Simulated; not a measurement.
# KYbPt2, PBE: a self-consistent calculation at fixed positions

Program: an electronic-structure code (development build), plane waves with its own PAW datasets. The cell is a known structure type with other elements put in, then strained and with its atoms displaced. It was generated, and needn't be a real material.

## Input

Lengths are in Å, energies in eV and positions fractional. Keys for the starting density, mixing and convergence are left out.

```yaml
crystal:
  lattice:
    - [1.9093, 3.25341, 0.019664]
    - [-1.904422, 3.250594, 0.000447]
    - [-1.870681, 1.103958, 6.869203]
  atoms:
    - { symbol: K, position: [0.518364, 0.988299, 0.504011] }
    - { symbol: Yb, position: [0.001323, 0.010627, 0.003715] }
    - { symbol: Pt, position: [0.253193, 0.481171, 0.789993] }
    - { symbol: Pt, position: [0.716508, 0.562058, 0.20883] }
kpoints:
  mp_grid: { grid: [6, 6, 3], shift: [0.0, 0.0, 0.5] }
magnetization:
  spin_polarized: false
scf:
  occupations: { method: fermi_dirac }
  lower_state_search: "off"
hamiltonian:
  pseudopotentials: { kind: paw }
  xc: pbe
basis:
  ecutwfc: 420
```

## Result

- Free energy: -40378.3429 eV per cell, -10094.5857 eV per atom (its zero depends on the PAW datasets)
- Energy extrapolated to zero smearing: -40378.2262 eV per cell
- Valence electrons: 69
- k-points at the start of the run: 56
- Spin: not polarised

Electrons near each atom are the smooth valence density's integral over a sphere (radii in Å: K 1.40, Yb 1.40, Pt 1.40). The spheres may overlap, only waves up to 11 Å⁻¹ are summed, and the values aren't ionic charges.

| Atom | Electrons |
|---|---|
| K 1 | 8.04 |
| Yb 2 | 22.55 |
| Pt 3 | 17.12 |
| Pt 4 | 17.14 |

Long-wave Fourier components of the smooth valence density, as its integral over the cell times exp(-iG·r), in electrons:

| h k l | d, Å | Re | Im |
|---|---|---|---|
| 0 0 1 | 6.875 | 22.4 | -0.28 |
| 0 0 2 | 3.438 | 1.94 | -1.26 |
| 1 0 0 | 3.257 | 9.09 | 0.23 |
| 0 1 1 | 3.244 | 11.6 | -1.80 |
| 1 1 0 | 3.209 | 8.40 | -0.92 |
| 0 1 0 | 3.138 | 0.23 | 2.24 |
| 1 0 -1 | 3.125 | -0.34 | -2.27 |
| 1 1 1 | 3.107 | -0.53 | -1.17 |
| 1 0 1 | 2.790 | 39.2 | 0.73 |
| 0 1 2 | 2.765 | 39.4 | -4.15 |
| 1 1 -1 | 2.743 | 38.5 | -1.70 |
| 0 1 -1 | 2.578 | 1.46 | 0.21 |
| 1 1 2 | 2.562 | 3.62 | -1.18 |
| 1 0 -2 | 2.558 | 3.32 | 0.21 |

This state isn't known to be the ground state.
